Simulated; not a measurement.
# ReO6Sr2Cu, a composed functional: a self-consistent calculation at fixed positions

Program: an electronic-structure code (development build), plane waves with its own PAW datasets. The cell is a known structure type with other elements put in, at an estimated volume. It was generated, and needn't be a real material.

## Input

Lengths are in Å, energies in eV and positions fractional. Keys for the starting density, mixing and convergence are left out.

```yaml
crystal:
  lattice:
    - [0.0, 5.639131, 0.0]
    - [5.639131, 0.0, 0.0]
    - [2.819565, 2.819565, -4.046153]
  atoms:
    - { symbol: Re, position: [0.5, 0.5, 0.0] }
    - { symbol: O, position: [0.257, 0.257, 0.486] }
    - { symbol: O, position: [0.743, 0.743, 0.514] }
    - { symbol: O, position: [0.2238, 0.2934, 0.0] }
    - { symbol: O, position: [0.2934, 0.7762, 0.0] }
    - { symbol: O, position: [0.7762, 0.7066, 0.0] }
    - { symbol: O, position: [0.7066, 0.2238, 0.0] }
    - { symbol: Sr, position: [0.75, 0.25, 0.5] }
    - { symbol: Sr, position: [0.25, 0.75, 0.5] }
    - { symbol: Cu, position: [0.0, 0.0, 0.0] }
kpoints:
  mp_grid: { grid: [4, 4, 5], shift: [0.5, 0.5, 0.5] }
magnetization:
  spin_polarized: false
scf:
  occupations: { method: fermi_dirac }
  lower_state_search: "off"
hamiltonian:
  pseudopotentials: { kind: paw }
  xc: { exchange: r2scan, correlation: pbesol }
basis:
  ecutwfc: 500
```

## Result

- Free energy: -28079.4132 eV per cell, -2807.9413 eV per atom (its zero depends on the PAW datasets)
- Energy extrapolated to zero smearing: -28079.3387 eV per cell
- Valence electrons: 90
- k-points at the start of the run: 40
- Spin: not polarised

Electrons near each atom are the smooth valence density's integral over a sphere (radii in Å: Re 1.40, O 0.95, Sr 1.40, Cu 1.40). The spheres may overlap, only waves up to 11 Å⁻¹ are summed, and the values aren't ionic charges.

| Atom | Electrons |
|---|---|
| Re 1 | 14.28 |
| O 2 | 5.74 |
| O 3 | 5.74 |
| O 4 | 5.75 |
| O 5 | 5.75 |
| O 6 | 5.75 |
| O 7 | 5.75 |
| Sr 8 | 7.98 |
| Sr 9 | 7.98 |
| Cu 10 | 18.72 |

Long-wave Fourier components of the smooth valence density, as its integral over the cell times exp(-iG·r), in electrons:

| h k l | d, Å | Re | Im |
|---|---|---|---|
| 0 1 0 | 4.627 | 4.06 | 0.00 |
| 0 1 1 | 4.627 | 4.06 | 0.00 |
| 1 0 0 | 4.627 | 4.06 | 0.00 |
| 1 0 1 | 4.627 | 4.06 | 0.00 |
| 0 0 1 | 4.046 | 24.5 | 0.00 |
| 1 -1 0 | 3.987 | 23.4 | 0.00 |
| 1 1 1 | 3.987 | 23.4 | 0.00 |
| 1 1 0 | 2.840 | 20.8 | 0.00 |
| 1 1 2 | 2.840 | 20.8 | 0.00 |
| 1 -1 1 | 2.840 | 20.8 | 0.00 |
| 1 -1 -1 | 2.840 | 20.8 | 0.00 |
| 0 2 1 | 2.820 | 23.2 | 0.00 |
| 2 0 1 | 2.820 | 23.2 | 0.00 |
| 0 1 2 | 2.433 | 7.10 | 0.00 |

This state isn't known to be the ground state.
